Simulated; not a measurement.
# Rb2Sb2O4, r2SCAN: a self-consistent calculation at fixed positions

Program: an electronic-structure code (development build), plane waves with its own PAW datasets. The cell is a known structure type with other elements put in, at an estimated volume. It was generated, and needn't be a real material.

## Input

Lengths are in Å, energies in eV and positions fractional. Keys for the starting density, mixing and convergence are left out.

```yaml
crystal:
  lattice:
    - [4.031411, 4.862392, 0.0]
    - [4.031411, -4.862392, 0.0]
    - [2.932372, 0.0, -4.711053]
  atoms:
    - { symbol: Rb, position: [0.64782, 0.35218, 0.75] }
    - { symbol: Rb, position: [0.35218, 0.64782, 0.25] }
    - { symbol: Sb, position: [0.08025, 0.91975, 0.75] }
    - { symbol: Sb, position: [0.91975, 0.08025, 0.25] }
    - { symbol: O, position: [0.7868, 0.8742, 0.7015] }
    - { symbol: O, position: [0.1258, 0.2132, 0.7985] }
    - { symbol: O, position: [0.2132, 0.1258, 0.2985] }
    - { symbol: O, position: [0.8742, 0.7868, 0.2015] }
kpoints:
  mp_grid: { grid: [3, 3, 4], shift: [0.5, 0.5, 0.5] }
magnetization:
  spin_polarized: false
scf:
  occupations: { method: fermi_dirac, width: 0.0282 }
  lower_state_search: "off"
hamiltonian:
  pseudopotentials: { kind: paw }
  xc: r2scan
basis:
  ecutwfc: 500
```

## Result

- Free energy: -21831.0829 eV per cell, -2728.8854 eV per atom (its zero depends on the PAW datasets)
- Energy extrapolated to zero smearing: -21831.0829 eV per cell
- Valence electrons: 72
- k-points at the start of the run: 12
- Spin: not polarised

Electrons near each atom are the smooth valence density's integral over a sphere (radii in Å: Rb 1.40, Sb 1.40, O 0.95). The spheres may overlap, only waves up to 11 Å⁻¹ are summed, and the values aren't ionic charges.

| Atom | Electrons |
|---|---|
| Rb 1 | 7.45 |
| Rb 2 | 7.45 |
| Sb 3 | 13.49 |
| Sb 4 | 13.49 |
| O 5 | 5.74 |
| O 6 | 5.74 |
| O 7 | 5.74 |
| O 8 | 5.74 |

Long-wave Fourier components of the smooth valence density, as the integral over the cell of the density times exp(-iG·r), in electrons:

| h k l | d, Å | Re | Im |
|---|---|---|---|
| 1 0 0 | 5.598 | 24.0 | 0.00 |
| 0 1 0 | 5.598 | 24.0 | 0.00 |
| 1 -1 0 | 4.862 | 27.5 | 0.00 |
| 0 1 1 | 4.756 | -0.06 | 0.00 |
| 1 0 1 | 4.756 | 0.06 | 0.00 |
| 1 1 0 | 3.423 | 18.6 | 0.00 |
| 1 -1 1 | 3.384 | 15.7 | 0.00 |
| 1 -1 -1 | 3.384 | -15.7 | 0.00 |
| 0 2 1 | 3.055 | -30.8 | 0.00 |
| 2 0 1 | 3.055 | 30.8 | 0.00 |
| 0 1 -1 | 3.019 | -1.53 | 0.00 |
| 1 0 -1 | 3.019 | 1.53 | 0.00 |
| 1 -2 0 | 2.930 | 14.0 | 0.00 |
| 2 -1 0 | 2.930 | 14.0 | 0.00 |

This state isn't known to be the ground state.
